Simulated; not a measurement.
# LuTl3, LDA: a self-consistent calculation at fixed positions

Program: an electronic-structure code (development build), plane waves with its own PAW datasets. The cell is strained, with displaced atoms. It was generated, and needn't be a real material.

## Input

Lengths are in Å, energies in eV and positions fractional. Keys for the starting density, mixing and convergence are left out.

```yaml
crystal:
  lattice:
    - [4.714465, -0.02499, -0.015958]
    - [-0.02499, 4.613818, -0.009431]
    - [-0.015958, -0.009431, 4.681877]
  atoms:
    - { symbol: Lu, position: [0.023404, 0.987507, 0.000647] }
    - { symbol: Tl, position: [0.022586, 0.497251, 0.478508] }
    - { symbol: Tl, position: [0.470649, 0.999419, 0.51295] }
    - { symbol: Tl, position: [0.491978, 0.52376, 0.983612] }
kpoints:
  mp_grid: { grid: [4, 4, 4], shift: [0.5, 0.0, 0.0] }
magnetization:
  spin_polarized: false
scf:
  occupations: { method: fermi_dirac, width: 0.0151 }
  lower_state_search: "off"
hamiltonian:
  pseudopotentials: { kind: paw }
  xc: lda
basis:
  ecutwfc: 420
```

## Result

- Free energy: -47933.4742 eV per cell, -11983.3686 eV per atom (its zero depends on the PAW datasets)
- Energy extrapolated to zero smearing: -47933.4732 eV per cell
- Valence electrons: 64
- k-points at the start of the run: 32
- Spin: not polarised

Electrons near each atom are the smooth valence density's integral over a sphere (radii in Å: Lu 1.40, Tl 1.40). The spheres may overlap, only waves up to 11 Å⁻¹ are summed, and the values aren't ionic charges.

| Atom | Electrons |
|---|---|
| Lu 1 | 22.81 |
| Tl 2 | 11.38 |
| Tl 3 | 11.39 |
| Tl 4 | 11.38 |

Long-wave Fourier components of the smooth valence density, as its integral over the cell times exp(-iG·r), in electrons:

| h k l | d, Å | Re | Im |
|---|---|---|---|
| 1 0 0 | 4.714 | 10.9 | -6.75 |
| 0 0 1 | 4.682 | 11.1 | 0.39 |
| 0 1 0 | 4.614 | 11.1 | 2.94 |
| 1 0 -1 | 3.333 | 10.3 | 1.91 |
| 1 -1 0 | 3.315 | 10.0 | -2.73 |
| 1 0 1 | 3.311 | 10.2 | -3.08 |
| 0 1 -1 | 3.293 | 10.5 | 1.86 |
| 1 1 0 | 3.280 | 10.5 | -2.47 |
| 0 1 1 | 3.279 | 10.3 | 3.43 |
| 1 -1 -1 | 2.708 | 33.4 | -3.14 |
| 1 -1 1 | 2.703 | 33.6 | -1.39 |
| 1 1 -1 | 2.696 | 33.6 | -2.19 |
| 1 1 1 | 2.677 | 33.9 | -0.44 |
| 2 0 0 | 2.357 | 28.4 | -3.34 |

This state isn't known to be the ground state.
